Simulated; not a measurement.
# Te4W2, a composed functional: a self-consistent calculation at fixed positions

Program: an electronic-structure code (development build), plane waves with its own PAW datasets. The cell is a known structure type with other elements put in, at an estimated volume. It was generated, and needn't be a real material.

## Input

Lengths are in Å, energies in eV and positions fractional. Keys for the starting density, mixing and convergence are left out.

```yaml
crystal:
  lattice:
    - [0.0, 0.0, 5.983774]
    - [3.817235, -3.817235, 2.991887]
    - [3.817235, 3.817235, -2.991887]
  atoms:
    - { symbol: Te, position: [0.658, 0.5, 0.816] }
    - { symbol: Te, position: [0.158, 0.184, 0.5] }
    - { symbol: Te, position: [0.342, 0.5, 0.184] }
    - { symbol: Te, position: [0.842, 0.816, 0.5] }
    - { symbol: W, position: [0.25, 0.0, 0.0] }
    - { symbol: W, position: [0.75, 0.0, 0.0] }
kpoints:
  mp_grid: { grid: [4, 4, 4], shift: [0.0, 0.0, 0.0] }
magnetization:
  spin_polarized: false
scf:
  occupations: { method: fermi_dirac }
  lower_state_search: "off"
hamiltonian:
  pseudopotentials: { kind: paw }
  xc: { exchange: b88, correlation: lda }
basis:
  ecutwfc: 420
```

## Result

- Free energy: -49252.9836 eV per cell, -8208.8306 eV per atom (its zero depends on the PAW datasets)
- Energy extrapolated to zero smearing: -49252.8638 eV per cell
- Valence electrons: 92
- k-points at the start of the run: 13
- Spin: not polarised

Electrons near each atom are the smooth valence density's integral over a sphere (radii in Å: Te 1.40, W 1.40). The spheres may overlap, only waves up to 11 Å⁻¹ are summed, and the values aren't ionic charges.

| Atom | Electrons |
|---|---|
| Te 1 | 13.97 |
| Te 2 | 13.97 |
| Te 3 | 13.97 |
| Te 4 | 13.97 |
| W 5 | 11.97 |
| W 6 | 11.97 |

Long-wave Fourier components of the smooth valence density, as its integral over the cell times exp(-iG·r), in electrons:

| h k l | d, Å | Re | Im |
|---|---|---|---|
| 0 0 1 | 5.398 | 6.57 | 0.00 |
| 0 1 0 | 5.398 | 6.57 | 0.00 |
| 0 1 1 | 3.817 | 0.28 | 0.00 |
| 0 1 -1 | 3.817 | 0.28 | 0.00 |
| 2 1 -1 | 2.992 | 23.0 | 0.00 |
| 1 0 1 | 2.966 | -28.5 | 0.00 |
| 1 1 1 | 2.966 | 28.5 | 0.00 |
| 1 -1 0 | 2.966 | 28.5 | 0.00 |
| 1 -1 -1 | 2.966 | -28.5 | 0.00 |
| 1 0 -2 | 2.966 | 28.5 | 0.00 |
| 1 1 -2 | 2.966 | -28.5 | 0.00 |
| 1 2 0 | 2.966 | -28.5 | 0.00 |
| 1 2 -1 | 2.966 | 28.5 | 0.00 |
| 0 0 2 | 2.699 | 18.4 | 0.00 |

This state isn't known to be the ground state.
